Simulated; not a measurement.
# BaDy2CoO5, a composed functional: a self-consistent calculation at fixed positions

Program: an electronic-structure code (development build), plane waves with its own PAW datasets. The cell is strained, with displaced atoms. It was generated, and needn't be a real material.

## Input

Lengths are in Å, energies in eV and positions fractional. Keys for the starting density, mixing and convergence are left out.

```yaml
crystal:
  lattice:
    - [-0.086179, 5.729847, -0.12375]
    - [3.871281, -0.055813, -0.073357]
    - [2.005019, 2.959892, -5.696927]
  atoms:
    - { symbol: Ba, position: [0.000113, 0.995296, 0.004413] }
    - { symbol: Dy, position: [0.713997, 0.210618, 0.585969] }
    - { symbol: Dy, position: [0.305605, 0.812339, 0.401404] }
    - { symbol: Co, position: [0.510371, 0.489192, 0.998663] }
    - { symbol: O, position: [0.508035, 0.010948, 0.996897] }
    - { symbol: O, position: [0.117341, 0.349034, 0.299257] }
    - { symbol: O, position: [0.591982, 0.329198, 0.304326] }
    - { symbol: O, position: [0.886391, 0.669223, 0.705033] }
    - { symbol: O, position: [0.406717, 0.648583, 0.690704] }
kpoints:
  mp_grid: { grid: [4, 5, 3], shift: [0.0, 0.5, 0.0] }
magnetization:
  spin_polarized: false
scf:
  occupations: { method: fermi_dirac }
  lower_state_search: standard
hamiltonian:
  pseudopotentials: { kind: paw }
  xc: { exchange: r2scan, correlation: pbesol }
basis:
  ecutwfc: 500
```

## Result

- Free energy: -35222.2915 eV per cell, -3913.5879 eV per atom (its zero depends on the PAW datasets)
- Energy extrapolated to zero smearing: -35221.9870 eV per cell
- Valence electrons: 97
- k-points at the start of the run: 31
- Spin: not polarised

Electrons near each atom are the smooth valence density's integral over a sphere (radii in Å: Ba 1.40, Dy 1.40, Co 1.39, O 0.95). The spheres may overlap, only waves up to 11 Å⁻¹ are summed, and the values aren't ionic charges.

| Atom | Electrons |
|---|---|
| Ba 1 | 7.35 |
| Dy 2 | 17.98 |
| Dy 3 | 18.01 |
| Co 4 | 16.94 |
| O 5 | 5.83 |
| O 6 | 5.73 |
| O 7 | 5.72 |
| O 8 | 5.72 |
| O 9 | 5.69 |

Long-wave Fourier components of the smooth valence density, as the integral over the cell of the density times exp(-iG·r), in electrons:

| h k l | d, Å | Re | Im |
|---|---|---|---|
| 0 0 1 | 5.591 | -7.67 | -1.08 |
| 1 0 1 | 5.189 | -24.0 | 1.47 |
| 1 0 0 | 5.006 | -24.3 | 1.67 |
| 0 1 1 | 3.701 | -9.26 | -1.59 |
| 0 1 0 | 3.611 | -5.91 | -1.84 |
| 1 -1 0 | 3.251 | -13.4 | -2.12 |
| 1 0 2 | 3.189 | 6.60 | 1.02 |
| 1 1 1 | 3.160 | -13.5 | 3.12 |
| 1 0 -1 | 3.062 | 7.56 | -0.59 |
| 2 0 1 | 2.862 | 26.3 | -3.85 |
| 1 -1 -1 | 2.821 | 30.8 | -3.53 |
| 1 1 2 | 2.821 | 31.3 | -2.30 |
| 1 -1 1 | 2.800 | 30.0 | -0.19 |
| 0 0 2 | 2.796 | 15.1 | 0.94 |

This state isn't known to be the ground state. Spin polarisation was switched off, and a magnetic state may lie much lower.
